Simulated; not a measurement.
# Cs3AlF6, PBE with spin-orbit coupling: a self-consistent calculation at fixed positions

Program: an electronic-structure code (development build), plane waves with its own PAW datasets. The cell is strained, with displaced atoms. It was generated, and needn't be a real material.

## Input

Lengths are in Å, energies in eV and positions fractional. Keys for the starting density, mixing and convergence are left out.

```yaml
crystal:
  lattice:
    - [-0.03778, 4.639312, 4.658953]
    - [4.581846, 0.000456, 4.620717]
    - [4.593823, 4.613053, -0.01152]
  atoms:
    - { symbol: Cs, position: [0.770217, 0.744239, 0.74217] }
    - { symbol: Cs, position: [0.249328, 0.248389, 0.256015] }
    - { symbol: Cs, position: [0.006487, 0.007677, 0.989058] }
    - { symbol: Al, position: [0.504735, 0.502508, 0.497227] }
    - { symbol: F, position: [0.304922, 0.691176, 0.69328] }
    - { symbol: F, position: [0.696923, 0.30665, 0.694344] }
    - { symbol: F, position: [0.690549, 0.308734, 0.297609] }
    - { symbol: F, position: [0.305233, 0.687883, 0.317561] }
    - { symbol: F, position: [0.685698, 0.69824, 0.309826] }
    - { symbol: F, position: [0.299594, 0.313637, 0.691683] }
kpoints:
  mp_grid: { grid: [4, 4, 4], shift: [0.0, 0.5, 0.0] }
magnetization:
  noncollinear: true
  spin_orbit: true
scf:
  occupations: { method: fermi_dirac }
hamiltonian:
  pseudopotentials: { kind: paw_fr }
  xc: pbe
basis:
  ecutwfc: 420
```

## Result

- Free energy: -22427.0693 eV per cell, -2242.7069 eV per atom (its zero depends on the PAW datasets)
- Energy extrapolated to zero smearing: -22427.0693 eV per cell
- Valence electrons: 72
- k-points at the start of the run: 32
- Spin: spinor wavefunctions, with every site's spin moment under 0.01 μB

Electrons near each atom are the smooth valence density's integral over a sphere (radii in Å: Cs 1.40, Al 1.40, F 0.96). The spheres may overlap, only waves up to 11 Å⁻¹ are summed, and the values aren't ionic charges.

| Atom | Electrons |
|---|---|
| Cs 1 | 6.69 |
| Cs 2 | 6.69 |
| Cs 3 | 6.74 |
| Al 4 | 5.14 |
| F 5 | 6.77 |
| F 6 | 6.76 |
| F 7 | 6.76 |
| F 8 | 6.78 |
| F 9 | 6.77 |
| F 10 | 6.75 |

Long-wave Fourier components of the smooth valence density, as its integral over the cell times exp(-iG·r), in electrons:

| h k l | d, Å | Re | Im |
|---|---|---|---|
| 1 0 0 | 5.381 | -8.38 | -0.53 |
| 0 0 1 | 5.340 | -10.1 | 0.48 |
| 1 1 1 | 5.323 | -9.09 | -0.18 |
| 0 1 0 | 5.322 | -9.94 | -0.18 |
| 1 1 0 | 4.645 | 12.0 | 0.11 |
| 1 0 1 | 4.626 | 12.1 | 2.27 |
| 0 1 1 | 4.606 | 11.8 | -1.29 |
| 1 0 -1 | 3.289 | 5.12 | -0.84 |
| 2 1 1 | 3.287 | 5.02 | -0.38 |
| 1 -1 0 | 3.273 | 5.24 | 0.50 |
| 0 1 -1 | 3.268 | 5.67 | -0.82 |
| 1 1 2 | 3.255 | 5.00 | -0.13 |
| 1 2 1 | 3.253 | 5.04 | -0.54 |
| 2 1 0 | 2.812 | 4.23 | 0.14 |

This state isn't known to be the ground state.
